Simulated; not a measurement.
# YLuSe2, LDA: a self-consistent calculation at fixed positions

Program: an electronic-structure code (development build), plane waves with its own PAW datasets. The cell is a known structure type with other elements put in, then strained and with its atoms displaced. It was generated, and needn't be a real material.

## Input

Lengths are in Å, energies in eV and positions fractional. Keys for the starting density, mixing and convergence are left out.

```yaml
crystal:
  lattice:
    - [4.04057, 0.018677, -0.026338]
    - [-2.00411, 3.482319, 0.050905]
    - [-0.058557, -2.248731, 7.105285]
  atoms:
    - { symbol: "Y", position: [0.530837, 0.002552, 0.505346] }
    - { symbol: Lu, position: [0.992248, 0.989221, 0.998259] }
    - { symbol: Se, position: [0.218348, 0.474802, 0.705813] }
    - { symbol: Se, position: [0.779278, 0.548946, 0.309012] }
kpoints:
  mp_grid: { grid: [5, 5, 3], shift: [0.0, 0.5, 0.0] }
magnetization:
  spin_polarized: false
scf:
  occupations: { method: fermi_dirac, width: 0.032 }
  lower_state_search: "off"
hamiltonian:
  pseudopotentials: { kind: paw }
  xc: lda
basis:
  ecutwfc: 420
```

## Result

- Free energy: -29010.5575 eV per cell, -7252.6394 eV per atom (its zero depends on the PAW datasets)
- Energy extrapolated to zero smearing: -29010.5545 eV per cell
- Valence electrons: 68
- k-points at the start of the run: 38
- Spin: not polarised

Electrons near each atom are the smooth valence density's integral over a sphere (radii in Å: Y 1.40, Lu 1.40, Se 1.40). The spheres may overlap, only waves up to 11 Å⁻¹ are summed, and the values aren't ionic charges.

| Atom | Electrons |
|---|---|
| Y 1 | 9.12 |
| Lu 2 | 22.70 |
| Se 3 | 15.21 |
| Se 4 | 15.20 |

Long-wave Fourier components of the smooth valence density, as its integral over the cell times exp(-iG·r), in electrons:

| h k l | d, Å | Re | Im |
|---|---|---|---|
| 0 0 1 | 7.129 | 4.17 | 1.01 |
| 0 0 2 | 3.564 | 5.97 | 1.79 |
| 1 0 0 | 3.465 | 16.9 | 2.14 |
| 1 -1 0 | 3.450 | 13.4 | 0.81 |
| 0 1 -1 | 3.433 | 14.4 | 0.86 |
| 0 1 0 | 3.340 | 1.35 | 2.84 |
| 1 0 -1 | 3.337 | 0.81 | -1.53 |
| 1 -1 1 | 3.290 | 1.44 | -2.18 |
| 1 -1 -1 | 2.949 | 42.0 | 1.32 |
| 1 0 1 | 2.934 | 40.5 | -0.88 |
| 0 1 -2 | 2.894 | 41.2 | 1.38 |
| 0 1 1 | 2.734 | 22.3 | 0.20 |
| 1 0 -2 | 2.715 | 20.5 | 1.94 |
| 1 -1 2 | 2.671 | 23.0 | 1.05 |

This state isn't known to be the ground state.
